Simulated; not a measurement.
# Ba4Cd4Sb6, a composed functional: a self-consistent calculation at fixed positions

Program: an electronic-structure code (development build), plane waves with its own PAW datasets. The cell is a slab in vacuum. It was generated, and needn't be a real material.

## Input

Lengths are in Å, energies in eV and positions fractional. Keys for the starting density, mixing and convergence are left out.

```yaml
crystal:
  lattice:
    - [9.363415, 0.0, 0.0]
    - [-1.573397, 10.997251, 0.0]
    - [0.0, 0.0, 21.07905004]
  atoms:
    - { symbol: Ba, position: [0.859655, 0.342084, 0.40324398] }
    - { symbol: Ba, position: [0.066408, 0.700863, 0.50776769] }
    - { symbol: Ba, position: [0.713932, 0.958267, 0.43596984] }
    - { symbol: Ba, position: [0.200637, 0.086313, 0.47597673] }
    - { symbol: Cd, position: [0.678135, 0.758511, 0.57026933] }
    - { symbol: Cd, position: [0.134273, 0.379263, 0.55557392] }
    - { symbol: Cd, position: [0.443105, 0.663954, 0.43383186] }
    - { symbol: Cd, position: [0.474196, 0.37768, 0.47608069] }
    - { symbol: Sb, position: [0.922831, 0.945452, 0.57907663] }
    - { symbol: Sb, position: [0.875845, 0.183939, 0.54750715] }
    - { symbol: Sb, position: [0.391908, 0.271622, 0.59675602] }
    - { symbol: Sb, position: [0.413339, 0.857307, 0.53157777] }
    - { symbol: Sb, position: [0.219097, 0.477, 0.43284875] }
    - { symbol: Sb, position: [0.719423, 0.570456, 0.47656208] }
kpoints:
  mp_grid: { grid: [2, 2, 1], shift: [0.5, 0.5, 0.0] }
magnetization:
  spin_polarized: false
scf:
  occupations: { method: fermi_dirac, width: 0.0327 }
  lower_state_search: "off"
hamiltonian:
  pseudopotentials: { kind: paw }
  xc:
    exchange: { pbe: { weight: 1.0, kappa: 1.074, mu: 0.1681 } }
    correlation: pbesol
efield:
  axis: 3
  dipole_correction: true
basis:
  ecutwfc: 420
```

## Result

- Free energy: -95254.5116 eV per cell, -6803.8937 eV per atom (its zero depends on the PAW datasets)
- Energy extrapolated to zero smearing: -95254.5026 eV per cell
- Valence electrons: 210
- k-points at the start of the run: 2
- Spin: not polarised

Electrons near each atom are the smooth valence density's integral over a sphere (radii in Å: Ba 1.40, Cd 1.40, Sb 1.40). The spheres may overlap, only waves up to 11 Å⁻¹ are summed, and the values aren't ionic charges.

| Atom | Electrons |
|---|---|
| Ba 1 | 7.34 |
| Ba 2 | 7.35 |
| Ba 3 | 7.34 |
| Ba 4 | 7.34 |
| Cd 5 | 18.65 |
| Cd 6 | 18.67 |
| Cd 7 | 18.69 |
| Cd 8 | 18.70 |
| Sb 9 | 13.09 |
| Sb 10 | 13.05 |
| Sb 11 | 12.97 |
| Sb 12 | 13.06 |
| Sb 13 | 13.16 |
| Sb 14 | 13.11 |

Long-wave Fourier components of the smooth valence density, as its integral over the cell times exp(-iG·r), in electrons:

| h k l | d, Å | Re | Im |
|---|---|---|---|
| 0 0 1 | 21.079 | -193 | 8.78 |
| 0 1 0 | 10.997 | -29.0 | 0.59 |
| 0 0 2 | 10.540 | 146 | -15.0 |
| 0 1 1 | 9.750 | 31.7 | 14.6 |
| 0 1 -1 | 9.750 | 23.1 | -18.4 |
| 1 0 0 | 9.269 | -18.9 | -3.39 |
| 1 0 1 | 8.485 | 14.9 | 11.4 |
| 1 0 -1 | 8.485 | 20.9 | -4.21 |
| 1 -1 0 | 7.641 | 41.8 | 45.7 |
| 0 1 2 | 7.609 | -30.1 | -24.2 |
| 0 1 -2 | 7.609 | -15.5 | 33.6 |
| 1 -1 1 | 7.183 | -35.2 | -27.1 |
| 1 -1 -1 | 7.183 | -40.3 | -54.6 |
| 0 0 3 | 7.026 | -85.7 | 16.7 |

This state isn't known to be the ground state.
